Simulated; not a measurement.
# Ho2S4Li2, r2SCAN: a self-consistent calculation at fixed positions

Program: an electronic-structure code (development build), plane waves with its own PAW datasets. The cell is a known structure type with other elements put in, at an estimated volume. It was generated, and needn't be a real material.

## Input

Lengths are in Å, energies in eV and positions fractional. Keys for the starting density, mixing and convergence are left out.

```yaml
crystal:
  lattice:
    - [7.63161808, 0.0, 0.0]
    - [-1.90790452, 3.30459304, 0.0]
    - [-1.90790452, 1.10153101, 6.40327458]
  atoms:
    - { symbol: Ho, position: [0.0, 0.0, 0.0] }
    - { symbol: Ho, position: [0.5, 0.0, 0.0] }
    - { symbol: S, position: [0.128705, 0.74259, 0.77223] }
    - { symbol: S, position: [0.628705, 0.74259, 0.77223] }
    - { symbol: S, position: [0.371295, 0.25741, 0.22777] }
    - { symbol: S, position: [0.871295, 0.25741, 0.22777] }
    - { symbol: Li, position: [0.25, 0.5, 0.5] }
    - { symbol: Li, position: [0.75, 0.5, 0.5] }
kpoints:
  mp_grid: { grid: [3, 6, 3], shift: [0.5, 0.5, 0.5] }
magnetization:
  spin_polarized: true
scf:
  occupations: { method: fermi_dirac }
hamiltonian:
  pseudopotentials: { kind: paw }
  xc: r2scan
basis:
  ecutwfc: 500
```

## Result

- Free energy: -26713.9730 eV per cell, -3339.2466 eV per atom (its zero depends on the PAW datasets)
- Energy extrapolated to zero smearing: -26713.9730 eV per cell
- Valence electrons: 72
- k-points at the start of the run: 27 (the crystal's symmetry wasn't imposed)
- Spin: collinear
- Total spin moment of the cell: about 0.0 μB

Electrons near each atom are the smooth valence density's integral over a sphere (radii in Å: Ho 1.40, S 1.32, Li 1.40). The spheres may overlap, only waves up to 11 Å⁻¹ are summed, and the values aren't ionic charges. The spin moments are the program's own, from other spheres that don't overlap.

| Atom | Electrons | Spin moment, μB |
|---|---|---|
| Ho 1 | 18.91 | -3.92 |
| Ho 2 | 18.91 | 3.92 |
| S 3 | 5.50 | 0.00 |
| S 4 | 5.50 | 0.00 |
| S 5 | 5.50 | 0.00 |
| S 6 | 5.50 | 0.00 |
| Li 7 | 2.42 | 0.00 |
| Li 8 | 2.42 | 0.00 |

Long-wave Fourier components of the smooth valence density, as its integral over the cell times exp(-iG·r), in electrons:

| h k l | d, Å | Re | Im |
|---|---|---|---|
| 0 0 1 | 6.403 | 34.9 | 0.00 |
| 0 1 0 | 3.257 | 23.9 | 0.00 |
| 2 0 0 | 3.257 | 23.9 | 0.00 |
| 2 -1 -1 | 3.257 | 23.9 | 0.00 |
| 0 0 2 | 3.202 | 20.3 | 0.00 |
| 0 1 1 | 3.125 | 19.7 | 0.00 |
| 2 0 -1 | 3.125 | 19.7 | 0.00 |
| 2 -1 0 | 3.125 | 19.7 | 0.00 |
| 0 1 -1 | 2.722 | 37.2 | 0.00 |
| 2 0 1 | 2.722 | 37.2 | 0.00 |
| 2 -1 -2 | 2.722 | 37.2 | 0.00 |
| 0 1 2 | 2.505 | 18.2 | 0.00 |
| 2 0 -2 | 2.505 | 18.2 | 0.00 |
| 2 -1 1 | 2.505 | 18.2 | 0.00 |

This state isn't known to be the ground state. An open f shell has many self-consistent states, and a run often ends in a higher one.
